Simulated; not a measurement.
# K2ScF6Na, a composed functional: a self-consistent calculation at fixed positions

Program: an electronic-structure code (development build), plane waves with its own PAW datasets. The cell is strained, with displaced atoms. It was generated, and needn't be a real material.

## Input

Lengths are in Å, energies in eV and positions fractional. Keys for the starting density, mixing and convergence are left out.

```yaml
crystal:
  lattice:
    - [-0.077666, 4.052623, 4.163137]
    - [4.151961, -0.066412, 4.151884]
    - [4.169497, 4.058905, -0.083948]
  atoms:
    - { symbol: K, position: [0.256396, 0.233288, 0.231805] }
    - { symbol: K, position: [0.765808, 0.749329, 0.722761] }
    - { symbol: Sc, position: [0.964615, 0.033137, 0.0187] }
    - { symbol: F, position: [0.731747, 0.252968, 0.254636] }
    - { symbol: F, position: [0.246499, 0.773008, 0.202342] }
    - { symbol: F, position: [0.242204, 0.771596, 0.767091] }
    - { symbol: F, position: [0.78096, 0.256359, 0.742347] }
    - { symbol: F, position: [0.222572, 0.230998, 0.777048] }
    - { symbol: F, position: [0.745338, 0.75719, 0.245097] }
    - { symbol: Na, position: [0.493957, 0.504779, 0.510748] }
kpoints:
  mp_grid: { grid: [2, 2, 2], shift: [0, 0, 0] }
magnetization:
  spin_polarized: false
scf:
  occupations: { method: fermi_dirac }
hamiltonian:
  pseudopotentials: { kind: paw }
  xc:
    exchange: pbe
    correlation: pbe
    exx: { coeff: 0.1, omega: 0.298 }
basis:
  ecutwfc: 420
```

## Result

The hybrid ran on the mesh above. Its free energy and density were then corrected to a 4×4×4 mesh, by adding the change that a PBE run showed between the two meshes.

- Free energy: -11563.9950 eV per cell, -1156.3995 eV per atom (its zero depends on the PAW datasets)
- Valence electrons: 80
- k-points at the start of the run: 8
- Spin: not polarised

Electrons near each atom are the smooth valence density's integral over a sphere (radii in Å: K 1.40, Sc 1.40, F 0.96, Na 1.40). The spheres may overlap, only waves up to 11 Å⁻¹ are summed, and the values aren't ionic charges.

| Atom | Electrons |
|---|---|
| K 1 | 7.82 |
| K 2 | 7.82 |
| Sc 3 | 10.59 |
| F 4 | 6.77 |
| F 5 | 6.76 |
| F 6 | 6.73 |
| F 7 | 6.78 |
| F 8 | 6.77 |
| F 9 | 6.74 |
| Na 10 | 8.68 |

Long-wave Fourier components of the smooth valence density, as its integral over the cell times exp(-iG·r), in electrons:

| h k l | d, Å | Re | Im |
|---|---|---|---|
| 0 0 1 | 4.846 | 3.58 | -0.31 |
| 1 0 0 | 4.836 | 2.68 | 1.36 |
| 0 1 0 | 4.821 | 3.60 | -1.41 |
| 1 1 1 | 4.718 | 4.55 | -0.48 |
| 0 1 1 | 4.198 | 15.0 | -3.28 |
| 1 1 0 | 4.198 | 15.1 | -3.57 |
| 1 0 1 | 4.088 | 15.4 | -0.85 |
| 1 0 -1 | 3.003 | 11.4 | -5.73 |
| 0 1 -1 | 2.955 | 12.5 | 0.41 |
| 1 -1 0 | 2.951 | 11.4 | 0.70 |
| 1 2 1 | 2.935 | 11.5 | -1.41 |
| 1 1 2 | 2.908 | 12.0 | 0.08 |
| 2 1 1 | 2.903 | 12.1 | 0.48 |
| 1 1 -1 | 2.550 | -2.23 | -0.71 |

This state isn't known to be the ground state.
